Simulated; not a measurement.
# CoFe, PBE: a self-consistent calculation at fixed positions

Program: an electronic-structure code (development build), plane waves with its own PAW datasets. The cell is strained, with displaced atoms. It was generated, and needn't be a real material.

## Input

Lengths are in Å, energies in eV and positions fractional. Keys for the starting density, mixing and convergence are left out.

```yaml
crystal:
  lattice:
    - [2.779878, -0.058444, -0.031255]
    - [-0.058444, 2.792302, 0.012075]
    - [-0.031255, 0.012075, 2.758391]
  atoms:
    - { symbol: Co, position: [0.025326, 0.10605, 0.015947] }
    - { symbol: Fe, position: [0.515019, 0.458767, 0.441242] }
kpoints:
  mp_grid: { grid: [6, 6, 6], shift: [0.5, 0.0, 0.0] }
magnetization:
  spin_polarized: false
scf:
  occupations: { method: fermi_dirac }
  lower_state_search: "off"
hamiltonian:
  pseudopotentials: { kind: paw }
  xc: pbe
basis:
  ecutwfc: 420
```

## Result

- Free energy: -9605.1818 eV per cell, -4802.5909 eV per atom (its zero depends on the PAW datasets)
- Energy extrapolated to zero smearing: -9605.0945 eV per cell
- Valence electrons: 33
- k-points at the start of the run: 108
- Spin: not polarised

Electrons near each atom are the smooth valence density's integral over a sphere (radii in Å: Co 1.39, Fe 1.40). The spheres may overlap, only waves up to 11 Å⁻¹ are summed, and the values aren't ionic charges.

| Atom | Electrons |
|---|---|
| Co 1 | 17.48 |
| Fe 2 | 16.52 |

Long-wave Fourier components of the smooth valence density, as its integral over the cell times exp(-iG·r), in electrons:

| h k l | d, Å | Re | Im |
|---|---|---|---|
| 0 1 0 | 2.790 | -1.08 | -10.4 |
| 1 0 0 | 2.777 | 1.06 | -0.89 |
| 0 0 1 | 2.758 | 1.84 | -5.16 |
| 1 -1 0 | 2.011 | 16.2 | 1.75 |
| 1 0 -1 | 1.979 | 16.8 | -4.25 |
| 0 1 1 | 1.969 | 13.4 | -1.69 |
| 0 1 -1 | 1.954 | 16.0 | -5.90 |
| 1 0 1 | 1.935 | 16.7 | -0.18 |
| 1 1 0 | 1.929 | 14.2 | -5.46 |
| 1 -1 -1 | 1.642 | 1.42 | 8.91 |
| 1 -1 1 | 1.608 | 0.54 | 2.91 |
| 1 1 -1 | 1.588 | -0.62 | -3.72 |
| 1 1 1 | 1.573 | -0.95 | -9.17 |
| 0 2 0 | 1.395 | 6.03 | -3.60 |

This state isn't known to be the ground state.
